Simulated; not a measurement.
# AlS8Mo4, a composed functional: a self-consistent calculation at fixed positions

Program: an electronic-structure code (development build), plane waves with its own PAW datasets. The cell is strained, with displaced atoms. It was generated, and needn't be a real material.

## Input

Lengths are in Å, energies in eV and positions fractional. Keys for the starting density, mixing and convergence are left out.

```yaml
crystal:
  lattice:
    - [-0.020551, 4.922375, 4.824304]
    - [4.963772, -0.058093, 4.861846]
    - [4.893913, 4.890057, 0.011767]
  atoms:
    - { symbol: Al, position: [0.990865, 0.007652, 0.000521] }
    - { symbol: S, position: [0.633586, 0.631646, 0.638618] }
    - { symbol: S, position: [0.103106, 0.634441, 0.626335] }
    - { symbol: S, position: [0.632368, 0.62537, 0.10453] }
    - { symbol: S, position: [0.628359, 0.107297, 0.640216] }
    - { symbol: S, position: [0.138852, 0.132574, 0.130186] }
    - { symbol: S, position: [0.605313, 0.132705, 0.134561] }
    - { symbol: S, position: [0.13379, 0.135004, 0.594836] }
    - { symbol: S, position: [0.128332, 0.597723, 0.137439] }
    - { symbol: Mo, position: [0.400078, 0.395, 0.391795] }
    - { symbol: Mo, position: [0.814889, 0.395567, 0.39669] }
    - { symbol: Mo, position: [0.401018, 0.391936, 0.808609] }
    - { symbol: Mo, position: [0.399815, 0.803991, 0.395385] }
kpoints:
  mp_grid: { grid: [3, 3, 3], shift: [0.0, 0.5, 0.5] }
magnetization:
  spin_polarized: false
scf:
  occupations: { method: methfessel_paxton, width: 0.011 }
  lower_state_search: "off"
hamiltonian:
  pseudopotentials: { kind: paw }
  xc: { exchange: r2scan, correlation: pbe }
basis:
  ecutwfc: 500
```

## Result

- Free energy: -27668.8018 eV per cell, -2128.3694 eV per atom (its zero depends on the PAW datasets)
- Energy extrapolated to zero smearing: -27668.8017 eV per cell
- Valence electrons: 107
- k-points at the start of the run: 14
- Spin: not polarised

Electrons near each atom are the smooth valence density's integral over a sphere (radii in Å: Al 1.40, S 1.32, Mo 1.40). The spheres may overlap, only waves up to 11 Å⁻¹ are summed, and the values aren't ionic charges.

| Atom | Electrons |
|---|---|
| Al 1 | 2.44 |
| S 2 | 5.57 |
| S 3 | 5.59 |
| S 4 | 5.65 |
| S 5 | 5.65 |
| S 6 | 5.51 |
| S 7 | 5.55 |
| S 8 | 5.51 |
| S 9 | 5.49 |
| Mo 10 | 12.86 |
| Mo 11 | 12.82 |
| Mo 12 | 12.85 |
| Mo 13 | 12.81 |

Long-wave Fourier components of the smooth valence density, as its integral over the cell times exp(-iG·r), in electrons:

| h k l | d, Å | Re | Im |
|---|---|---|---|
| 0 1 0 | 5.725 | -22.2 | -11.0 |
| 1 0 0 | 5.666 | -21.9 | -9.63 |
| 1 1 1 | 5.636 | -21.5 | 10.1 |
| 0 0 1 | 5.618 | -21.6 | -10.6 |
| 0 1 1 | 4.938 | 10.5 | 0.34 |
| 1 0 1 | 4.935 | 9.01 | -0.06 |
| 1 1 0 | 4.837 | 9.83 | -0.01 |
| 1 -1 0 | 3.523 | 3.63 | -0.41 |
| 1 2 1 | 3.473 | 3.73 | -0.05 |
| 0 1 -1 | 3.463 | 3.64 | -0.81 |
| 1 1 2 | 3.459 | 3.47 | -0.75 |
| 2 1 1 | 3.445 | 3.29 | 1.09 |
| 1 0 -1 | 3.438 | 3.49 | 0.48 |
| 0 2 1 | 2.997 | 8.07 | -10.5 |

This state isn't known to be the ground state.
